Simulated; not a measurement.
# O14Sr2Nb4Li4, r2SCAN: a self-consistent calculation at fixed positions

Program: an electronic-structure code (development build), plane waves with its own PAW datasets. The cell is disordered. It was generated, and needn't be a real material.

## Input

Lengths are in Å, energies in eV and positions fractional. Keys for the starting density, mixing and convergence are left out.

```yaml
crystal:
  lattice:
    - [5.967128, -0.424113, -0.976974]
    - [0.358012, 6.514593, 0.196156]
    - [1.043971, -0.16908, 7.548859]
  atoms:
    - { symbol: O, position: [0.43207, 0.636992, 0.382875] }
    - { symbol: O, position: [0.474723, 0.172273, 0.256746] }
    - { symbol: O, position: [0.866652, 0.49138, 0.02521] }
    - { symbol: O, position: [0.547876, 0.060653, 0.772954] }
    - { symbol: Sr, position: [0.310708, 0.971841, 0.510019] }
    - { symbol: Sr, position: [0.286052, 0.448564, 0.075083] }
    - { symbol: O, position: [0.574069, 0.321684, 0.791316] }
    - { symbol: O, position: [0.565145, 0.682701, 0.6026] }
    - { symbol: Nb, position: [0.875964, 0.683551, 0.282328] }
    - { symbol: Nb, position: [0.983004, 0.50589, 0.735093] }
    - { symbol: Nb, position: [0.641828, 0.74812, 0.905136] }
    - { symbol: Nb, position: [0.631582, 0.358278, 0.489202] }
    - { symbol: Li, position: [0.062773, 0.328773, 0.404034] }
    - { symbol: Li, position: [0.167342, 0.962454, 0.138875] }
    - { symbol: Li, position: [0.648489, 0.152288, 0.023058] }
    - { symbol: Li, position: [0.79736, 0.971063, 0.530656] }
    - { symbol: O, position: [0.189461, 0.087032, 0.809699] }
    - { symbol: O, position: [0.651379, 0.970451, 0.254737] }
    - { symbol: O, position: [0.191673, 0.604754, 0.49414] }
    - { symbol: O, position: [0.258495, 0.793979, 0.918144] }
    - { symbol: O, position: [0.510667, 0.752421, 0.191084] }
    - { symbol: O, position: [0.920008, 0.282335, 0.156211] }
    - { symbol: O, position: [0.34778, 0.419686, 0.682562] }
    - { symbol: O, position: [0.328738, 0.675, 0.728688] }
kpoints:
  mp_grid: { grid: [3, 3, 3], shift: [0.0, 0.5, 0.0] }
magnetization:
  spin_polarized: false
scf:
  occupations: { method: fermi_dirac }
  lower_state_search: "off"
hamiltonian:
  pseudopotentials: { kind: paw }
  xc: r2scan
basis:
  ecutwfc: 500
```

## Result

- Free energy: -34112.9582 eV per cell, -1421.3733 eV per atom (its zero depends on the PAW datasets)
- Energy extrapolated to zero smearing: -34112.7195 eV per cell
- Valence electrons: 168
- k-points at the start of the run: 14
- Spin: not polarised

Electrons near each atom are the smooth valence density's integral over a sphere (radii in Å: O 0.95, Sr 1.40, Nb 1.40, Li 1.40). The spheres may overlap, only waves up to 11 Å⁻¹ are summed, and the values aren't ionic charges.

| Atom | Electrons |
|---|---|
| O 1 | 5.53 |
| O 2 | 5.61 |
| O 3 | 5.58 |
| O 4 | 5.52 |
| Sr 5 | 8.17 |
| Sr 6 | 8.14 |
| O 7 | 5.49 |
| O 8 | 5.57 |
| Nb 9 | 11.10 |
| Nb 10 | 11.02 |
| Nb 11 | 11.06 |
| Nb 12 | 11.08 |
| Li 13 | 3.08 |
| Li 14 | 2.65 |
| Li 15 | 3.18 |
| Li 16 | 2.70 |
| O 17 | 5.37 |
| O 18 | 5.51 |
| O 19 | 5.60 |
| O 20 | 5.52 |
| O 21 | 5.58 |
| O 22 | 5.52 |
| O 23 | 5.53 |
| O 24 | 5.57 |

Long-wave Fourier components of the smooth valence density, as the integral over the cell of the density times exp(-iG·r), in electrons:

| h k l | d, Å | Re | Im |
|---|---|---|---|
| 0 0 1 | 7.620 | -4.46 | 6.33 |
| 0 1 0 | 6.525 | -24.0 | 14.7 |
| 1 0 0 | 6.059 | -25.6 | 0.70 |
| 0 1 1 | 4.992 | 5.40 | -5.20 |
| 0 1 -1 | 4.921 | 3.07 | 7.92 |
| 1 0 -1 | 4.796 | -5.15 | 9.51 |
| 1 0 1 | 4.690 | 20.2 | -1.32 |
| 1 -1 0 | 4.486 | -15.3 | 1.47 |
| 1 1 0 | 4.396 | -9.85 | -5.83 |
| 1 -1 -1 | 3.912 | -1.94 | 9.15 |
| 1 -1 1 | 3.821 | 3.45 | 2.89 |
| 1 1 -1 | 3.819 | -14.2 | -11.0 |
| 0 0 2 | 3.810 | -13.0 | 1.96 |
| 1 1 1 | 3.796 | -8.35 | -1.08 |

This state isn't known to be the ground state.
